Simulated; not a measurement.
# Ta6Al2C4, PBEsol with spin-orbit coupling: a self-consistent calculation at fixed positions

Program: an electronic-structure code (development build), plane waves with its own PAW datasets. The cell is strained, with displaced atoms. It was generated, and needn't be a real material.

## Input

Lengths are in Å, energies in eV and positions fractional. Keys for the starting density, mixing and convergence are left out.

```yaml
crystal:
  lattice:
    - [1.520252, 2.605996, 0.001712]
    - [-1.479999, 2.582756, 0.012736]
    - [-0.068266, 0.051658, 18.854197]
  atoms:
    - { symbol: Ta, position: [0.319867, 0.329793, 0.128047] }
    - { symbol: Ta, position: [0.704254, 0.640767, 0.633715] }
    - { symbol: Ta, position: [0.335788, 0.31357, 0.370945] }
    - { symbol: Ta, position: [0.678016, 0.704183, 0.867614] }
    - { symbol: Ta, position: [0.030161, 0.98056, 0.498961] }
    - { symbol: Ta, position: [0.005753, 0.969985, 0.001373] }
    - { symbol: Al, position: [0.005512, 0.980219, 0.748207] }
    - { symbol: Al, position: [0.96231, 0.012566, 0.255326] }
    - { symbol: C, position: [0.635525, 0.66686, 0.069278] }
    - { symbol: C, position: [0.306052, 0.320554, 0.575428] }
    - { symbol: C, position: [0.667953, 0.650012, 0.433] }
    - { symbol: C, position: [0.351852, 0.293245, 0.930311] }
kpoints:
  mp_grid: { grid: [7, 7, 1], shift: [0.0, 0.5, 0.5] }
magnetization:
  noncollinear: true
  spin_orbit: true
scf:
  occupations: { method: cold, width: 0.0514 }
hamiltonian:
  pseudopotentials: { kind: paw_fr }
  xc: pbesol
basis:
  ecutwfc: 420
```

## Result

- Free energy: -61013.1350 eV per cell, -5084.4279 eV per atom (its zero depends on the PAW datasets)
- Energy extrapolated to zero smearing: -61013.1355 eV per cell
- Valence electrons: 100
- k-points at the start of the run: 25
- Spin: spinor wavefunctions, with every site's spin moment under 0.01 μB

Electrons near each atom are the smooth valence density's integral over a sphere (radii in Å: Ta 1.40, Al 1.40, C 1.06). The spheres may overlap, only waves up to 11 Å⁻¹ are summed, and the values aren't ionic charges.

| Atom | Electrons |
|---|---|
| Ta 1 | 11.90 |
| Ta 2 | 11.98 |
| Ta 3 | 11.87 |
| Ta 4 | 11.84 |
| Ta 5 | 11.97 |
| Ta 6 | 12.02 |
| Al 7 | 2.34 |
| Al 8 | 2.24 |
| C 9 | 4.42 |
| C 10 | 4.33 |
| C 11 | 4.38 |
| C 12 | 4.33 |

Long-wave Fourier components of the smooth valence density, as the integral over the cell of the density times exp(-iG·r), in electrons:

| h k l | d, Å | Re | Im |
|---|---|---|---|
| 0 0 1 | 18.854 | 0.05 | 0.50 |
| 0 0 2 | 9.427 | 25.0 | -0.16 |
| 0 0 3 | 6.285 | 0.82 | -1.83 |
| 0 0 4 | 4.713 | -18.4 | -0.02 |
| 0 0 5 | 3.771 | -0.54 | -2.45 |
| 0 0 6 | 3.142 | 9.89 | 0.64 |
| 0 0 7 | 2.693 | -0.26 | 0.49 |
| 1 0 0 | 2.615 | -2.00 | -0.90 |
| 1 1 0 | 2.594 | -6.39 | 0.41 |
| 1 0 -1 | 2.591 | 10.5 | -0.43 |
| 1 0 1 | 2.589 | -12.4 | 1.30 |
| 0 1 0 | 2.580 | -2.08 | 0.97 |
| 1 1 1 | 2.572 | 9.00 | 0.63 |
| 1 1 -1 | 2.568 | -9.77 | 3.10 |

This state isn't known to be the ground state.
